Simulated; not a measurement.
# TmPb3, PBE: a self-consistent calculation at fixed positions

Program: an electronic-structure code (development build), plane waves with its own PAW datasets. The cell is strained, with displaced atoms. It was generated, and needn't be a real material.

## Input

Lengths are in Å, energies in eV and positions fractional. Keys for the starting density, mixing and convergence are left out.

```yaml
crystal:
  lattice:
    - [4.792404, -0.011156, -0.00431]
    - [-0.011156, 4.793999, -0.005016]
    - [-0.00431, -0.005016, 4.803178]
  atoms:
    - { symbol: Tm, position: [0.994695, 0.012136, 0.984128] }
    - { symbol: Pb, position: [0.983217, 0.536111, 0.50603] }
    - { symbol: Pb, position: [0.48997, 0.017979, 0.481069] }
    - { symbol: Pb, position: [0.514248, 0.485225, 0.015809] }
kpoints:
  mp_grid: { grid: [4, 4, 4], shift: [0.5, 0.5, 0.5] }
magnetization:
  spin_polarized: true
scf:
  occupations: { method: fermi_dirac }
hamiltonian:
  pseudopotentials: { kind: paw }
  xc: pbe
basis:
  ecutwfc: 420
```

## Result

- Free energy: -48632.0718 eV per cell, -12158.0179 eV per atom (its zero depends on the PAW datasets)
- Energy extrapolated to zero smearing: -48631.9504 eV per cell
- Valence electrons: 65
- k-points at the start of the run: 32
- Spin: collinear
- Total spin moment of the cell: about 1.1 μB

Electrons near each atom are the smooth valence density's integral over a sphere (radii in Å: Tm 1.40, Pb 1.40). The spheres may overlap, only waves up to 11 Å⁻¹ are summed, and the values aren't ionic charges. The spin moments are the program's own, from other spheres that don't overlap.

| Atom | Electrons | Spin moment, μB |
|---|---|---|
| Tm 1 | 20.87 | 1.19 |
| Pb 2 | 12.07 | -0.01 |
| Pb 3 | 12.06 | -0.01 |
| Pb 4 | 12.08 | -0.01 |

Long-wave Fourier components of the smooth valence density, as its integral over the cell times exp(-iG·r), in electrons:

| h k l | d, Å | Re | Im |
|---|---|---|---|
| 0 0 1 | 4.803 | 8.55 | 0.01 |
| 0 1 0 | 4.794 | 8.81 | -1.26 |
| 1 0 0 | 4.792 | 8.61 | 2.04 |
| 1 -1 0 | 3.397 | 8.69 | -3.91 |
| 0 1 -1 | 3.397 | 8.32 | -4.20 |
| 1 0 -1 | 3.396 | 8.38 | -2.86 |
| 0 1 1 | 3.389 | 8.03 | -1.80 |
| 1 0 1 | 3.389 | 8.22 | 4.77 |
| 1 1 0 | 3.381 | 8.40 | 0.75 |
| 1 -1 1 | 2.774 | 34.4 | 5.20 |
| 1 -1 -1 | 2.773 | 35.1 | 2.44 |
| 1 1 -1 | 2.768 | 35.2 | -3.15 |
| 1 1 1 | 2.761 | 35.2 | -0.41 |
| 0 0 2 | 2.402 | 30.1 | 2.47 |

This state isn't known to be the ground state. An open f shell has many self-consistent states, and a run often ends in a higher one.
